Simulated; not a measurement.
# FeF6Rb2K, PBE: a self-consistent calculation at fixed positions

Program: an electronic-structure code (development build), plane waves with its own PAW datasets. The cell is strained, with displaced atoms. It was generated, and needn't be a real material.

## Input

Lengths are in Å, energies in eV and positions fractional. Keys for the starting density, mixing and convergence are left out.

```yaml
crystal:
  lattice:
    - [-0.187228, 4.431646, 4.60452]
    - [4.281341, 0.058387, 4.358905]
    - [4.425354, 4.330044, -0.085626]
  atoms:
    - { symbol: Fe, position: [0.995727, 0.997907, 0.031041] }
    - { symbol: F, position: [0.758426, 0.178351, 0.237322] }
    - { symbol: F, position: [0.200915, 0.782956, 0.250658] }
    - { symbol: F, position: [0.15771, 0.807438, 0.780892] }
    - { symbol: F, position: [0.773564, 0.225034, 0.800216] }
    - { symbol: F, position: [0.233721, 0.253723, 0.776897] }
    - { symbol: F, position: [0.781298, 0.798042, 0.192521] }
    - { symbol: Rb, position: [0.245488, 0.241114, 0.259903] }
    - { symbol: Rb, position: [0.736583, 0.748054, 0.770676] }
    - { symbol: K, position: [0.485125, 0.529606, 0.530408] }
kpoints:
  mp_grid: { grid: [4, 4, 4], shift: [0.5, 0.0, 0.0] }
magnetization:
  spin_polarized: false
scf:
  occupations: { method: fermi_dirac }
  lower_state_search: "off"
hamiltonian:
  pseudopotentials: { kind: paw }
  xc: pbe
basis:
  ecutwfc: 420
```

## Result

- Free energy: -17410.3167 eV per cell, -1741.0317 eV per atom (its zero depends on the PAW datasets)
- Energy extrapolated to zero smearing: -17410.1852 eV per cell
- Valence electrons: 85
- k-points at the start of the run: 32
- Spin: not polarised

Electrons near each atom are the smooth valence density's integral over a sphere (radii in Å: Fe 1.40, F 0.96, Rb 1.40, K 1.40). The spheres may overlap, only waves up to 11 Å⁻¹ are summed, and the values aren't ionic charges.

| Atom | Electrons |
|---|---|
| Fe 1 | 16.55 |
| F 2 | 6.73 |
| F 3 | 6.71 |
| F 4 | 6.69 |
| F 5 | 6.69 |
| F 6 | 6.66 |
| F 7 | 6.69 |
| Rb 8 | 7.45 |
| Rb 9 | 7.45 |
| K 10 | 7.95 |

Long-wave Fourier components of the smooth valence density, as its integral over the cell times exp(-iG·r), in electrons:

| h k l | d, Å | Re | Im |
|---|---|---|---|
| 1 0 0 | 5.327 | 15.3 | 0.85 |
| 0 0 1 | 5.167 | 14.2 | -1.33 |
| 1 1 1 | 5.043 | 12.2 | 0.30 |
| 0 1 0 | 4.956 | 16.3 | 1.31 |
| 1 1 0 | 4.513 | 20.6 | 5.95 |
| 0 1 1 | 4.438 | 21.4 | -7.13 |
| 1 0 1 | 4.349 | 20.7 | 1.76 |
| 1 0 -1 | 3.287 | 16.8 | 6.50 |
| 2 1 1 | 3.189 | 14.2 | 5.59 |
| 1 -1 0 | 3.119 | 17.9 | 0.15 |
| 1 1 2 | 3.094 | 14.4 | -6.65 |
| 0 1 -1 | 3.078 | 15.2 | 5.80 |
| 1 2 1 | 3.054 | 16.2 | -4.77 |
| 2 1 0 | 2.796 | 6.81 | 3.61 |

This state isn't known to be the ground state.
